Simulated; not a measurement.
# Yb4Pt8Si4, PBE: a self-consistent calculation at fixed positions

Program: an electronic-structure code (development build), plane waves with its own PAW datasets. The cell matches entry 1563574 of the Crystallography Open Database, at 1.019 times its volume per atom.

## Input

Lengths are in Å, energies in eV and positions fractional. Keys for the starting density, mixing and convergence are left out.

```yaml
crystal:
  lattice:
    - [7.228327, 0.0, 0.0]
    - [0.0, 6.957671, 0.0]
    - [0.0, 0.0, 5.443104]
  atoms:
    - { symbol: Yb, position: [0.0257, 0.25, 0.63381] }
    - { symbol: Yb, position: [0.4743, 0.75, 0.13381] }
    - { symbol: Yb, position: [0.5257, 0.25, 0.86619] }
    - { symbol: Yb, position: [0.9743, 0.75, 0.36619] }
    - { symbol: Pt, position: [0.18212, 0.05092, 0.09147] }
    - { symbol: Pt, position: [0.31788, 0.94908, 0.59147] }
    - { symbol: Pt, position: [0.68212, 0.44908, 0.40853] }
    - { symbol: Pt, position: [0.81788, 0.55092, 0.90853] }
    - { symbol: Pt, position: [0.81788, 0.94908, 0.90853] }
    - { symbol: Pt, position: [0.68212, 0.05092, 0.40853] }
    - { symbol: Pt, position: [0.31788, 0.55092, 0.59147] }
    - { symbol: Pt, position: [0.18212, 0.44908, 0.09147] }
    - { symbol: Si, position: [0.3801, 0.25, 0.3655] }
    - { symbol: Si, position: [0.1199, 0.75, 0.8655] }
    - { symbol: Si, position: [0.8801, 0.25, 0.1345] }
    - { symbol: Si, position: [0.6199, 0.75, 0.6345] }
kpoints:
  mp_grid: { grid: [3, 3, 4], shift: [0.5, 0.0, 0.5] }
magnetization:
  spin_polarized: false
scf:
  occupations: { method: fermi_dirac }
  lower_state_search: "off"
hamiltonian:
  pseudopotentials: { kind: paw }
  xc: pbe
basis:
  ecutwfc: 420
```

## Result

- Free energy: -157924.0561 eV per cell, -9870.2535 eV per atom (its zero depends on the PAW datasets)
- Energy extrapolated to zero smearing: -157923.7175 eV per cell
- Valence electrons: 256
- k-points at the start of the run: 8
- Spin: not polarised

Electrons near each atom are the smooth valence density's integral over a sphere (radii in Å: Yb 1.40, Pt 1.40, Si 1.40). The spheres may overlap, only waves up to 11 Å⁻¹ are summed, and the values aren't ionic charges.

| Atom | Electrons |
|---|---|
| Yb 1 | 22.15 |
| Yb 2 | 22.15 |
| Yb 3 | 22.15 |
| Yb 4 | 22.15 |
| Pt 5 | 17.15 |
| Pt 6 | 17.15 |
| Pt 7 | 17.15 |
| Pt 8 | 17.15 |
| Pt 9 | 17.15 |
| Pt 10 | 17.15 |
| Pt 11 | 17.15 |
| Pt 12 | 17.15 |
| Si 13 | 3.83 |
| Si 14 | 3.83 |
| Si 15 | 3.83 |
| Si 16 | 3.83 |

Long-wave Fourier components of the smooth valence density, as its integral over the cell times exp(-iG·r), in electrons:

| h k l | d, Å | Re | Im |
|---|---|---|---|
| 1 0 1 | 4.348 | -8.35 | 0.00 |
| 1 0 -1 | 4.348 | -8.35 | 0.00 |
| 0 1 1 | 4.287 | 32.7 | 0.00 |
| 0 1 -1 | 4.287 | -32.7 | 0.00 |
| 1 1 1 | 3.687 | -13.6 | 0.00 |
| 1 1 -1 | 3.687 | -13.6 | 0.00 |
| 1 -1 1 | 3.687 | 13.6 | 0.00 |
| 1 -1 -1 | 3.687 | 13.6 | 0.00 |
| 2 0 0 | 3.614 | 2.63 | 0.00 |
| 0 2 0 | 3.479 | 1.47 | 0.00 |
| 2 1 0 | 3.207 | -38.3 | 0.00 |
| 2 -1 0 | 3.207 | 38.3 | 0.00 |
| 2 0 1 | 3.011 | -16.9 | 0.00 |
| 2 0 -1 | 3.011 | 16.9 | 0.00 |

This state isn't known to be the ground state.
